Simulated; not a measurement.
# S2KCr, a composed functional: a self-consistent calculation at fixed positions

Program: an electronic-structure code (development build), plane waves with its own PAW datasets. The cell is strained, with displaced atoms. It was generated, and needn't be a real material.

## Input

Lengths are in Å, energies in eV and positions fractional. Keys for the starting density, mixing and convergence are left out.

```yaml
crystal:
  lattice:
    - [3.464643, 0.015881, 0.023797]
    - [-1.718568, 3.036099, 0.040957]
    - [0.037224, -1.910374, 6.983451]
  atoms:
    - { symbol: S, position: [0.280126, 0.531788, 0.822676] }
    - { symbol: S, position: [0.724239, 0.454881, 0.160655] }
    - { symbol: K, position: [0.488378, 0.968867, 0.505077] }
    - { symbol: Cr, position: [0.999314, 0.002628, 0.990305], spin: 3.0 }
kpoints:
  mp_grid: { grid: [4, 4, 2], shift: [0, 0, 0] }
magnetization:
  spin_polarized: true
scf:
  occupations: { method: gaussian, width: 0.0111 }
hamiltonian:
  pseudopotentials: { kind: paw }
  xc:
    exchange: pbe
    correlation: pbe
    exx: { coeff: 0.179, omega: 0.271 }
basis:
  ecutwfc: 420
```

## Result

The hybrid ran on the mesh above. Its free energy and density were then corrected to a 6×6×3 mesh, by adding the change that a PBE run showed between the two meshes.

- Free energy: -6724.1900 eV per cell, -1681.0475 eV per atom (its zero depends on the PAW datasets)
- Valence electrons: 35
- k-points at the start of the run: 20
- Spin: collinear
- Total spin moment of the cell: about 3.0 μB

Electrons near each atom are the smooth valence density's integral over a sphere (radii in Å: S 1.32, K 1.40, Cr 1.40). The spheres may overlap, only waves up to 11 Å⁻¹ are summed, and the values aren't ionic charges. The spin moments are the program's own, from other spheres that don't overlap.

| Atom | Electrons | Spin moment, μB |
|---|---|---|
| S 1 | 5.60 | -0.04 |
| S 2 | 5.56 | -0.05 |
| K 3 | 7.91 | 0.00 |
| Cr 4 | 13.71 | 2.64 |

Long-wave Fourier components of the smooth valence density, as its integral over the cell times exp(-iG·r), in electrons:

| h k l | d, Å | Re | Im |
|---|---|---|---|
| 0 0 1 | 7.015 | 10.1 | 1.29 |
| 0 0 2 | 3.507 | 12.2 | 0.49 |
| 1 0 0 | 3.003 | 3.37 | -0.33 |
| 0 1 -1 | 2.997 | 2.99 | -1.84 |
| 1 -1 0 | 2.972 | 3.98 | 0.84 |
| 0 1 0 | 2.950 | 9.03 | 0.59 |
| 1 0 -1 | 2.883 | 9.20 | 0.31 |
| 1 -1 1 | 2.880 | 9.34 | 0.02 |
| 1 0 1 | 2.653 | 16.3 | 0.88 |
| 1 -1 -1 | 2.612 | 16.3 | -1.11 |
| 0 1 -2 | 2.596 | 15.4 | -0.23 |
| 0 1 1 | 2.507 | 1.63 | -0.57 |
| 1 -1 2 | 2.436 | 1.23 | 1.75 |
| 1 0 -2 | 2.422 | 1.51 | -1.17 |

This state isn't known to be the ground state.
